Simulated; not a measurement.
# F4Ge, PBE: a self-consistent calculation at fixed positions

Program: an electronic-structure code (development build), plane waves with its own PAW datasets. The cell is a crystal's, with a point defect. It was generated, and needn't be a real material.

## Input

Lengths are in Å, energies in eV and positions fractional. Keys for the starting density, mixing and convergence are left out.

```yaml
crystal:
  lattice:
    - [-2.770859, 2.787421, 2.859298]
    - [2.816168, -2.723313, 2.840498]
    - [2.728836, 2.68129, -2.79519]
  atoms:
    - { symbol: F, position: [0.349348, 0.357179, 0.353273] }
    - { symbol: F, position: [0.661654, 0.002164, 0.991449] }
    - { symbol: Ge, position: [0.99707, 0.999895, 0.635707] }
    - { symbol: F, position: [0.991684, 0.650809, 0.991034] }
    - { symbol: F, position: [0.003239, 0.99816, 0.988337] }
kpoints:
  mp_grid: { grid: [5, 5, 5], shift: [0.0, 0.0, 0.0] }
magnetization:
  spin_polarized: false
scf:
  occupations: { method: fermi_dirac }
  lower_state_search: "off"
hamiltonian:
  pseudopotentials: { kind: paw }
  xc: pbe
basis:
  ecutwfc: 420
```

## Result

- Free energy: -7516.3047 eV per cell, -1503.2609 eV per atom (its zero depends on the PAW datasets)
- Energy extrapolated to zero smearing: -7516.1752 eV per cell
- Valence electrons: 42
- k-points at the start of the run: 63
- Spin: not polarised

Electrons near each atom are the smooth valence density's integral over a sphere (radii in Å: F 0.96, Ge 1.40). The spheres may overlap, only waves up to 11 Å⁻¹ are summed, and the values aren't ionic charges.

| Atom | Electrons |
|---|---|
| F 1 | 6.53 |
| F 2 | 6.55 |
| Ge 3 | 13.07 |
| F 4 | 6.54 |
| F 5 | 6.81 |

Long-wave Fourier components of the smooth valence density, as its integral over the cell times exp(-iG·r), in electrons:

| h k l | d, Å | Re | Im |
|---|---|---|---|
| 0 1 0 | 4.006 | 15.3 | 0.16 |
| 1 0 0 | 3.991 | 15.9 | 0.61 |
| 1 0 -1 | 3.941 | 8.17 | -3.18 |
| 1 -1 0 | 3.923 | 16.0 | 0.31 |
| 0 1 -1 | 3.900 | 7.67 | -3.75 |
| 0 0 1 | 3.863 | 7.20 | 4.17 |
| 1 1 -1 | 2.849 | -9.65 | -2.77 |
| 1 -1 -1 | 2.772 | -9.86 | -3.21 |
| 1 -1 1 | 2.734 | -9.57 | 2.37 |
| 1 1 0 | 2.324 | 6.42 | 11.9 |
| 2 0 -1 | 2.311 | -1.10 | -14.4 |
| 0 2 -1 | 2.300 | -1.08 | -14.5 |
| 1 -2 0 | 2.284 | 5.61 | 11.2 |
| 0 1 1 | 2.277 | -0.47 | 14.5 |

This state isn't known to be the ground state.
